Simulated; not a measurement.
# S8Ru4Zr2Cu2, a composed functional: a self-consistent calculation at fixed positions

Program: an electronic-structure code (development build), plane waves with its own PAW datasets. The cell is a known structure type with other elements put in, at an estimated volume. It was generated, and needn't be a real material.

## Input

Lengths are in Å, energies in eV and positions fractional. Keys for the starting density, mixing and convergence are left out.

```yaml
crystal:
  lattice:
    - [3.637674, 0.0, 0.0]
    - [1.818837, -6.148799, 0.0]
    - [0.0, 0.0, -12.595246]
  atoms:
    - { symbol: S, position: [0.26425, 0.4715, 0.38935] }
    - { symbol: S, position: [0.73575, 0.5285, 0.88935] }
    - { symbol: S, position: [0.73575, 0.5285, 0.61065] }
    - { symbol: S, position: [0.26425, 0.4715, 0.11065] }
    - { symbol: Ru, position: [0.36578, 0.26844, 0.93685] }
    - { symbol: Ru, position: [0.63422, 0.73156, 0.43685] }
    - { symbol: Ru, position: [0.63422, 0.73156, 0.06315] }
    - { symbol: Ru, position: [0.36578, 0.26844, 0.56315] }
    - { symbol: S, position: [0.0, 0.0, 0.0] }
    - { symbol: S, position: [0.0, 0.0, 0.5] }
    - { symbol: Zr, position: [0.11015, 0.7797, 0.75] }
    - { symbol: Zr, position: [0.88985, 0.2203, 0.25] }
    - { symbol: S, position: [0.43252, 0.13496, 0.75] }
    - { symbol: S, position: [0.56748, 0.86504, 0.25] }
    - { symbol: Cu, position: [0.83744, 0.32512, 0.75] }
    - { symbol: Cu, position: [0.16256, 0.67488, 0.25] }
kpoints:
  mp_grid: { grid: [5, 3, 2], shift: [0.0, 0.0, 0.5] }
magnetization:
  spin_polarized: false
scf:
  occupations: { method: fermi_dirac }
  lower_state_search: "off"
hamiltonian:
  pseudopotentials: { kind: paw }
  xc: { exchange: rpbe, correlation: pbe }
basis:
  ecutwfc: 420
```

## Result

- Free energy: -52431.0116 eV per cell, -3276.9382 eV per atom (its zero depends on the PAW datasets)
- Energy extrapolated to zero smearing: -52430.7571 eV per cell
- Valence electrons: 174
- k-points at the start of the run: 8
- Spin: not polarised

Electrons near each atom are the smooth valence density's integral over a sphere (radii in Å: S 1.32, Ru 1.40, Zr 1.40, Cu 1.40). The spheres may overlap, only waves up to 11 Å⁻¹ are summed, and the values aren't ionic charges.

| Atom | Electrons |
|---|---|
| S 1 | 5.53 |
| S 2 | 5.53 |
| S 3 | 5.53 |
| S 4 | 5.53 |
| Ru 5 | 15.02 |
| Ru 6 | 15.02 |
| Ru 7 | 15.02 |
| Ru 8 | 15.02 |
| S 9 | 5.29 |
| S 10 | 5.29 |
| Zr 11 | 9.66 |
| Zr 12 | 9.66 |
| S 13 | 5.66 |
| S 14 | 5.66 |
| Cu 15 | 19.36 |
| Cu 16 | 19.36 |

Long-wave Fourier components of the smooth valence density, as its integral over the cell times exp(-iG·r), in electrons:

| h k l | d, Å | Re | Im |
|---|---|---|---|
| 0 0 2 | 6.298 | -11.7 | 0.00 |
| 0 1 0 | 6.149 | -21.8 | 0.00 |
| 0 1 1 | 5.526 | 38.4 | 0.00 |
| 0 1 -1 | 5.526 | -38.4 | 0.00 |
| 0 1 2 | 4.399 | 7.86 | 0.00 |
| 0 1 -2 | 4.399 | 7.86 | 0.00 |
| 1 0 0 | 3.488 | -3.08 | 0.00 |
| 1 1 0 | 3.488 | -3.08 | 0.00 |
| 0 1 3 | 3.467 | 19.1 | 0.00 |
| 0 1 -3 | 3.467 | -19.1 | 0.00 |
| 1 0 1 | 3.362 | -10.8 | 0.00 |
| 1 0 -1 | 3.362 | 10.8 | 0.00 |
| 1 1 1 | 3.362 | 10.8 | 0.00 |
| 1 1 -1 | 3.362 | -10.8 | 0.00 |

This state isn't known to be the ground state.
